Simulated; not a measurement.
# Hf2Te2Ge2, PBE: a self-consistent calculation at fixed positions

Program: an electronic-structure code (development build), plane waves with its own PAW datasets. The cell is a slab in vacuum. It was generated, and needn't be a real material.

## Input

Lengths are in Å, energies in eV and positions fractional. Keys for the starting density, mixing and convergence are left out.

```yaml
crystal:
  lattice:
    - [3.841729, 0.0, 0.0]
    - [-0.020424, -3.866136, 0.0]
    - [0.0, 0.0, 23.9179161]
  atoms:
    - { symbol: Hf, position: [0.491579, 0.97969, 0.45684552] }
    - { symbol: Hf, position: [0.990611, 0.486743, 0.63265051] }
    - { symbol: Te, position: [0.522736, 0.009419, 0.59738289] }
    - { symbol: Te, position: [0.991096, 0.533478, 0.50367961] }
    - { symbol: Ge, position: [0.037917, 0.099652, 0.36734949] }
    - { symbol: Ge, position: [0.561969, 0.479945, 0.37657721] }
kpoints:
  mp_grid: { grid: [5, 5, 1], shift: [0.5, 0.0, 0.0] }
magnetization:
  spin_polarized: false
scf:
  occupations: { method: fermi_dirac }
hamiltonian:
  pseudopotentials: { kind: paw }
  xc: pbe
basis:
  ecutwfc: 420
efield:
  axis: 3
  dipole_correction: true
  amplitude: 0.18
```

## Result

- Free energy: -53992.0237 eV per cell, -8998.6706 eV per atom (its zero depends on the PAW datasets)
- Energy extrapolated to zero smearing: -53991.9178 eV per cell
- Valence electrons: 112
- k-points at the start of the run: 13
- Spin: not polarised

Electrons near each atom are the smooth valence density's integral over a sphere (radii in Å: Hf 1.40, Te 1.40, Ge 1.40). The spheres may overlap, only waves up to 11 Å⁻¹ are summed, and the values aren't ionic charges.

| Atom | Electrons |
|---|---|
| Hf 1 | 24.02 |
| Hf 2 | 23.94 |
| Te 3 | 14.30 |
| Te 4 | 14.27 |
| Ge 5 | 12.97 |
| Ge 6 | 13.09 |

Long-wave Fourier components of the smooth valence density, as the integral over the cell of the density times exp(-iG·r), in electrons:

| h k l | d, Å | Re | Im |
|---|---|---|---|
| 0 0 1 | 23.918 | -90.3 | 1.58 |
| 0 0 2 | 11.959 | 38.7 | -0.09 |
| 0 0 3 | 7.973 | 11.5 | -5.33 |
| 0 0 4 | 5.979 | -33.6 | 12.8 |
| 0 0 5 | 4.784 | 21.7 | -19.3 |
| 0 0 6 | 3.986 | 8.41 | 22.3 |
| 0 1 0 | 3.866 | -1.75 | -5.22 |
| 1 0 0 | 3.842 | 0.46 | 3.95 |
| 0 1 1 | 3.817 | -5.55 | -10.4 |
| 0 1 -1 | 3.817 | 1.36 | 14.7 |
| 1 0 1 | 3.793 | 2.68 | 9.98 |
| 1 0 -1 | 3.793 | 4.88 | -15.9 |
| 0 1 2 | 3.679 | 14.5 | 22.4 |
| 0 1 -2 | 3.679 | 6.07 | -12.5 |

This state isn't known to be the ground state.
